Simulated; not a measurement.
# K4Sc2F12Na2, PBE: a self-consistent calculation at fixed positions

Program: an electronic-structure code (development build), plane waves with its own PAW datasets. The cell is a slab in vacuum. It was generated, and needn't be a real material.

## Input

Lengths are in Å, energies in eV and positions fractional. Keys for the starting density, mixing and convergence are left out.

```yaml
crystal:
  lattice:
    - [6.070337, 0.0, 0.0]
    - [-2.993266, -5.247084, 0.0]
    - [0.0, 0.0, 27.30613183]
  atoms:
    - { symbol: K, position: [0.346272, 0.611967, 0.38766653] }
    - { symbol: K, position: [0.713135, 0.329806, 0.58152637] }
    - { symbol: K, position: [0.090155, 0.988843, 0.47244521] }
    - { symbol: K, position: [0.38648, 0.621827, 0.65958118] }
    - { symbol: Sc, position: [0.018862, 0.932023, 0.33525881] }
    - { symbol: Sc, position: [0.353486, 0.612811, 0.5288718] }
    - { symbol: F, position: [0.373409, 0.108204, 0.38446784] }
    - { symbol: F, position: [0.706905, 0.773431, 0.57399178] }
    - { symbol: F, position: [0.895571, 0.148475, 0.38230857] }
    - { symbol: F, position: [0.224343, 0.802464, 0.56537756] }
    - { symbol: F, position: [0.036448, 0.46729, 0.48576126] }
    - { symbol: F, position: [0.381288, 0.148601, 0.65716639] }
    - { symbol: F, position: [0.506599, 0.498229, 0.48373921] }
    - { symbol: F, position: [0.85655, 0.135289, 0.65882804] }
    - { symbol: F, position: [0.510473, 0.946391, 0.48628333] }
    - { symbol: F, position: [0.890594, 0.629373, 0.6647412] }
    - { symbol: F, position: [0.909435, 0.611541, 0.38573438] }
    - { symbol: F, position: [0.213528, 0.295081, 0.57255095] }
    - { symbol: Na, position: [0.731763, 0.303723, 0.43876355] }
    - { symbol: Na, position: [0.006434, 0.968881, 0.62440032] }
kpoints:
  mp_grid: { grid: [4, 4, 1], shift: [0.0, 0.0, 0.0] }
magnetization:
  spin_polarized: false
scf:
  occupations: { method: fermi_dirac }
hamiltonian:
  pseudopotentials: { kind: paw }
  xc: pbe
basis:
  ecutwfc: 420
```

## Result

- Free energy: -23114.9657 eV per cell, -1155.7483 eV per atom (its zero depends on the PAW datasets)
- Energy extrapolated to zero smearing: -23114.6992 eV per cell
- Valence electrons: 160
- k-points at the start of the run: 10
- Spin: not polarised

Electrons near each atom are the smooth valence density's integral over a sphere (radii in Å: K 1.40, Sc 1.40, F 0.96, Na 1.40). The spheres may overlap, only waves up to 11 Å⁻¹ are summed, and the values aren't ionic charges.

| Atom | Electrons |
|---|---|
| K 1 | 7.80 |
| K 2 | 7.82 |
| K 3 | 7.80 |
| K 4 | 7.79 |
| Sc 5 | 9.25 |
| Sc 6 | 10.26 |
| F 7 | 6.64 |
| F 8 | 6.69 |
| F 9 | 6.65 |
| F 10 | 6.71 |
| F 11 | 6.73 |
| F 12 | 6.52 |
| F 13 | 6.75 |
| F 14 | 6.56 |
| F 15 | 6.71 |
| F 16 | 6.52 |
| F 17 | 6.66 |
| F 18 | 6.70 |
| Na 19 | 8.53 |
| Na 20 | 8.92 |

Long-wave Fourier components of the smooth valence density, as its integral over the cell times exp(-iG·r), in electrons:

| h k l | d, Å | Re | Im |
|---|---|---|---|
| 0 0 1 | 27.306 | -126 | 11.2 |
| 0 0 2 | 13.653 | 48.8 | -11.6 |
| 0 0 3 | 9.102 | 16.4 | 1.27 |
| 0 0 4 | 6.827 | -33.7 | 8.41 |
| 0 0 5 | 5.461 | 10.5 | -6.33 |
| 1 0 0 | 5.273 | 9.74 | -7.23 |
| 0 1 0 | 5.247 | 1.86 | 3.43 |
| 1 -1 0 | 5.236 | 4.49 | -1.26 |
| 1 0 1 | 5.177 | -3.40 | 1.74 |
| 1 0 -1 | 5.177 | -3.00 | 12.3 |
| 0 1 1 | 5.153 | 1.11 | -5.90 |
| 0 1 -1 | 5.153 | 4.12 | 1.28 |
| 1 -1 1 | 5.143 | -4.53 | 1.77 |
| 1 -1 -1 | 5.143 | 4.33 | -5.15 |

This state isn't known to be the ground state.
